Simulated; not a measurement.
# Re4Cd2As4, PBE: a self-consistent calculation at fixed positions

Program: an electronic-structure code (development build), plane waves with its own PAW datasets. The cell is a known structure type with other elements put in, then strained and with its atoms displaced. It was generated, and needn't be a real material.

## Input

Lengths are in Å, energies in eV and positions fractional. Keys for the starting density, mixing and convergence are left out.

```yaml
crystal:
  lattice:
    - [3.988364, -0.073867, -0.041641]
    - [2.135422, -7.816501, -0.031773]
    - [0.0689, -0.009478, -6.664981]
  atoms:
    - { symbol: Re, position: [0.361154, 0.401212, 0.426223] }
    - { symbol: Re, position: [0.64841, 0.605599, 0.946225] }
    - { symbol: Re, position: [0.517452, 0.063067, 0.759879] }
    - { symbol: Re, position: [0.608123, 0.942078, 0.273571] }
    - { symbol: Cd, position: [0.097779, 0.787798, 0.592196] }
    - { symbol: Cd, position: [0.96532, 0.19439, 0.068299] }
    - { symbol: As, position: [0.082347, 0.857717, 0.957544] }
    - { symbol: As, position: [0.929288, 0.160671, 0.479024] }
    - { symbol: As, position: [0.333392, 0.361995, 0.007988] }
    - { symbol: As, position: [0.7342, 0.609775, 0.47882] }
kpoints:
  mp_grid: { grid: [5, 3, 3], shift: [0.5, 0.0, 0.0] }
magnetization:
  spin_polarized: false
scf:
  occupations: { method: fermi_dirac }
  lower_state_search: "off"
hamiltonian:
  pseudopotentials: { kind: paw }
  xc: pbe
basis:
  ecutwfc: 420
```

## Result

- Free energy: -79392.7487 eV per cell, -7939.2749 eV per atom (its zero depends on the PAW datasets)
- Energy extrapolated to zero smearing: -79392.5460 eV per cell
- Valence electrons: 160
- k-points at the start of the run: 23
- Spin: not polarised

Electrons near each atom are the smooth valence density's integral over a sphere (radii in Å: Re 1.40, Cd 1.40, As 1.40). The spheres may overlap, only waves up to 11 Å⁻¹ are summed, and the values aren't ionic charges.

| Atom | Electrons |
|---|---|
| Re 1 | 13.37 |
| Re 2 | 13.21 |
| Re 3 | 13.26 |
| Re 4 | 13.18 |
| Cd 5 | 18.96 |
| Cd 6 | 19.04 |
| As 7 | 14.14 |
| As 8 | 14.04 |
| As 9 | 14.26 |
| As 10 | 14.16 |

Long-wave Fourier components of the smooth valence density, as its integral over the cell times exp(-iG·r), in electrons:

| h k l | d, Å | Re | Im |
|---|---|---|---|
| 0 1 0 | 7.776 | 10.6 | -2.02 |
| 0 0 1 | 6.664 | 0.56 | 0.30 |
| 0 1 1 | 5.066 | -12.6 | -9.83 |
| 0 1 -1 | 5.054 | 19.2 | -17.6 |
| 1 1 0 | 3.895 | 12.0 | 4.72 |
| 0 2 0 | 3.888 | -12.1 | -2.65 |
| 1 0 0 | 3.827 | 10.4 | 3.09 |
| 1 1 1 | 3.394 | -6.29 | -2.20 |
| 0 2 1 | 3.361 | 5.08 | 5.72 |
| 0 2 -1 | 3.355 | -8.89 | 12.8 |
| 1 0 1 | 3.347 | 6.46 | -6.58 |
| 1 1 -1 | 3.333 | 8.03 | -12.7 |
| 0 0 2 | 3.332 | 50.3 | 2.67 |
| 1 0 -1 | 3.292 | -9.17 | -8.45 |

This state isn't known to be the ground state.
